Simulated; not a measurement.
# In2Se6, r2SCAN: a self-consistent calculation at fixed positions

Program: an electronic-structure code (development build), plane waves with its own PAW datasets. The cell is a known structure type with other elements put in, at an estimated volume. It was generated, and needn't be a real material.

## Input

Lengths are in Å, energies in eV and positions fractional. Keys for the starting density, mixing and convergence are left out.

```yaml
crystal:
  lattice:
    - [4.027689, 2.325386, 3.563226]
    - [-4.027689, 2.325386, 3.563226]
    - [0.0, -4.650772, 3.563226]
  atoms:
    - { symbol: In, position: [0.2755, 0.2755, 0.2755] }
    - { symbol: In, position: [0.7245, 0.7245, 0.7245] }
    - { symbol: Se, position: [0.7963, 0.2414, 0.7963] }
    - { symbol: Se, position: [0.7963, 0.7963, 0.2414] }
    - { symbol: Se, position: [0.2414, 0.7963, 0.7963] }
    - { symbol: Se, position: [0.2037, 0.7586, 0.2037] }
    - { symbol: Se, position: [0.7586, 0.2037, 0.2037] }
    - { symbol: Se, position: [0.2037, 0.2037, 0.7586] }
kpoints:
  mp_grid: { grid: [3, 3, 3], shift: [0.0, 0.0, 0.0] }
magnetization:
  spin_polarized: false
scf:
  occupations: { method: fermi_dirac }
  lower_state_search: "off"
hamiltonian:
  pseudopotentials: { kind: paw }
  xc: r2scan
basis:
  ecutwfc: 500
```

## Result

- Free energy: -44089.8930 eV per cell, -5511.2366 eV per atom (its zero depends on the PAW datasets)
- Energy extrapolated to zero smearing: -44089.7667 eV per cell
- Valence electrons: 122
- k-points at the start of the run: 6
- Spin: not polarised

Electrons near each atom are the smooth valence density's integral over a sphere (radii in Å: In 1.40, Se 1.40). The spheres may overlap, only waves up to 11 Å⁻¹ are summed, and the values aren't ionic charges.

| Atom | Electrons |
|---|---|
| In 1 | 11.35 |
| In 2 | 11.35 |
| Se 3 | 15.06 |
| Se 4 | 15.06 |
| Se 5 | 15.06 |
| Se 6 | 15.06 |
| Se 7 | 15.06 |
| Se 8 | 15.06 |

Long-wave Fourier components of the smooth valence density, as its integral over the cell times exp(-iG·r), in electrons:

| h k l | d, Å | Re | Im |
|---|---|---|---|
| 0 0 1 | 5.842 | 14.3 | 0.00 |
| 0 1 0 | 5.842 | 14.3 | 0.00 |
| 1 0 0 | 5.842 | 14.3 | 0.00 |
| 0 1 1 | 4.243 | 10.4 | 0.00 |
| 1 0 1 | 4.243 | 10.4 | 0.00 |
| 1 1 0 | 4.243 | 10.4 | 0.00 |
| 0 1 -1 | 4.028 | -3.62 | 0.00 |
| 1 0 -1 | 4.028 | -3.62 | 0.00 |
| 1 -1 0 | 4.028 | -3.62 | 0.00 |
| 1 1 1 | 3.563 | 44.0 | 0.00 |
| 1 1 -1 | 3.316 | -13.8 | 0.00 |
| 1 -1 1 | 3.316 | -13.8 | 0.00 |
| 1 -1 -1 | 3.316 | -13.8 | 0.00 |
| 0 0 2 | 2.921 | -70.9 | 0.00 |

This state isn't known to be the ground state.
